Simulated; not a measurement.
# Ru2, r2SCAN: a self-consistent calculation at fixed positions

Program: an electronic-structure code (development build), plane waves with its own PAW datasets. The cell is a known structure type with other elements put in, at an estimated volume. It was generated, and needn't be a real material.

## Input

Lengths are in Å, energies in eV and positions fractional. Keys for the starting density, mixing and convergence are left out.

```yaml
crystal:
  lattice:
    - [1.368283, 2.369936, 0.0]
    - [-1.368283, 2.369936, 0.0]
    - [0.0, 0.0, 4.323598]
  atoms:
    - { symbol: Ru, position: [0.33333, 0.33334, 0.25] }
    - { symbol: Ru, position: [0.66666, 0.66667, 0.75] }
kpoints:
  mp_grid: { grid: [7, 7, 4], shift: [0.0, 0.0, 0.5] }
magnetization:
  spin_polarized: false
scf:
  occupations: { method: fermi_dirac }
  lower_state_search: "off"
hamiltonian:
  pseudopotentials: { kind: paw }
  xc: r2scan
basis:
  ecutwfc: 500
```

## Result

- Free energy: -11781.3946 eV per cell, -5890.6973 eV per atom (its zero depends on the PAW datasets)
- Energy extrapolated to zero smearing: -11781.3556 eV per cell
- Valence electrons: 32
- k-points at the start of the run: 16
- Spin: not polarised

Electrons near each atom are the smooth valence density's integral over a sphere (radii in Å: Ru 1.40). The spheres may overlap, only waves up to 11 Å⁻¹ are summed, and the values aren't ionic charges.

| Atom | Electrons |
|---|---|
| Ru 1 | 15.33 |
| Ru 2 | 15.33 |

Long-wave Fourier components of the smooth valence density, as its integral over the cell times exp(-iG·r), in electrons:

| h k l | d, Å | Re | Im |
|---|---|---|---|
| 0 1 0 | 2.370 | -7.38 | 0.00 |
| 1 0 0 | 2.370 | -7.38 | 0.00 |
| 1 1 0 | 2.370 | -7.38 | 0.00 |
| 0 0 2 | 2.162 | -13.0 | 0.00 |
| 0 1 1 | 2.078 | -10.6 | 0.00 |
| 0 1 -1 | 2.078 | 10.6 | 0.00 |
| 1 0 1 | 2.078 | -10.6 | 0.00 |
| 1 0 -1 | 2.078 | 10.6 | 0.00 |
| 1 1 1 | 2.078 | 10.6 | 0.00 |
| 1 1 -1 | 2.078 | -10.6 | 0.00 |
| 0 1 2 | 1.597 | 3.64 | 0.00 |
| 0 1 -2 | 1.597 | 3.64 | 0.00 |
| 1 0 2 | 1.597 | 3.64 | 0.00 |
| 1 0 -2 | 1.597 | 3.64 | 0.00 |

This state isn't known to be the ground state.
